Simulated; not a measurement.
# Na4O4Hg2, PBE: a self-consistent calculation at fixed positions

Program: an electronic-structure code (development build), plane waves with its own PAW datasets. The cell is strained, with displaced atoms. It was generated, and needn't be a real material.

## Input

Lengths are in Å, energies in eV and positions fractional. Keys for the starting density, mixing and convergence are left out.

```yaml
crystal:
  lattice:
    - [-0.099617, 6.904134, 0.050243]
    - [3.435017, -0.049809, 0.027663]
    - [1.688543, -1.799858, -6.826776]
  atoms:
    - { symbol: Na, position: [0.8494, 0.339348, 0.357487] }
    - { symbol: Na, position: [0.362193, 0.304452, 0.372087] }
    - { symbol: Na, position: [0.667315, 0.654111, 0.645369] }
    - { symbol: Na, position: [0.170644, 0.701, 0.655831] }
    - { symbol: O, position: [0.92924, 0.165165, 0.721956] }
    - { symbol: O, position: [0.412107, 0.176018, 0.693036] }
    - { symbol: O, position: [0.591395, 0.837164, 0.305932] }
    - { symbol: O, position: [0.070372, 0.867426, 0.297566] }
    - { symbol: Hg, position: [0.000731, 0.988111, 0.997558] }
    - { symbol: Hg, position: [0.499869, 0.980352, 0.99432] }
kpoints:
  mp_grid: { grid: [3, 5, 3], shift: [0.0, 0.5, 0.5] }
magnetization:
  spin_polarized: false
scf:
  occupations: { method: gaussian, width: 0.1364 }
  lower_state_search: "off"
hamiltonian:
  pseudopotentials: { kind: paw }
  xc: pbe
basis:
  ecutwfc: 420
```

## Result

- Free energy: -35842.7346 eV per cell, -3584.2735 eV per atom (its zero depends on the PAW datasets)
- Energy extrapolated to zero smearing: -35842.7346 eV per cell
- Valence electrons: 100
- k-points at the start of the run: 23
- Spin: not polarised

Electrons near each atom are the smooth valence density's integral over a sphere (radii in Å: Na 1.40, O 0.95, Hg 1.40). The spheres may overlap, only waves up to 11 Å⁻¹ are summed, and the values aren't ionic charges.

| Atom | Electrons |
|---|---|
| Na 1 | 8.38 |
| Na 2 | 8.39 |
| Na 3 | 8.37 |
| Na 4 | 8.38 |
| O 5 | 5.66 |
| O 6 | 5.58 |
| O 7 | 5.54 |
| O 8 | 5.56 |
| Hg 9 | 18.91 |
| Hg 10 | 18.63 |

Long-wave Fourier components of the smooth valence density, as the integral over the cell of the density times exp(-iG·r), in electrons:

| h k l | d, Å | Re | Im |
|---|---|---|---|
| 0 0 1 | 6.827 | 8.49 | 2.00 |
| 1 0 0 | 6.668 | 0.03 | 0.33 |
| 1 0 -1 | 5.539 | -0.08 | 0.20 |
| 1 0 1 | 4.252 | 3.66 | -0.11 |
| 1 0 -2 | 3.418 | -1.09 | -0.90 |
| 0 0 2 | 3.413 | 4.80 | 3.01 |
| 2 0 -1 | 3.357 | 26.4 | 0.85 |
| 0 1 0 | 3.343 | 25.2 | 1.81 |
| 2 0 0 | 3.334 | 26.6 | 1.46 |
| 0 1 1 | 3.317 | 27.2 | 2.83 |
| 1 -1 -1 | 3.088 | -1.14 | 3.85 |
| 1 1 0 | 3.027 | 0.96 | -2.68 |
| 1 -1 0 | 2.951 | 1.90 | -3.02 |
| 1 1 1 | 2.865 | 1.01 | 1.61 |

This state isn't known to be the ground state.
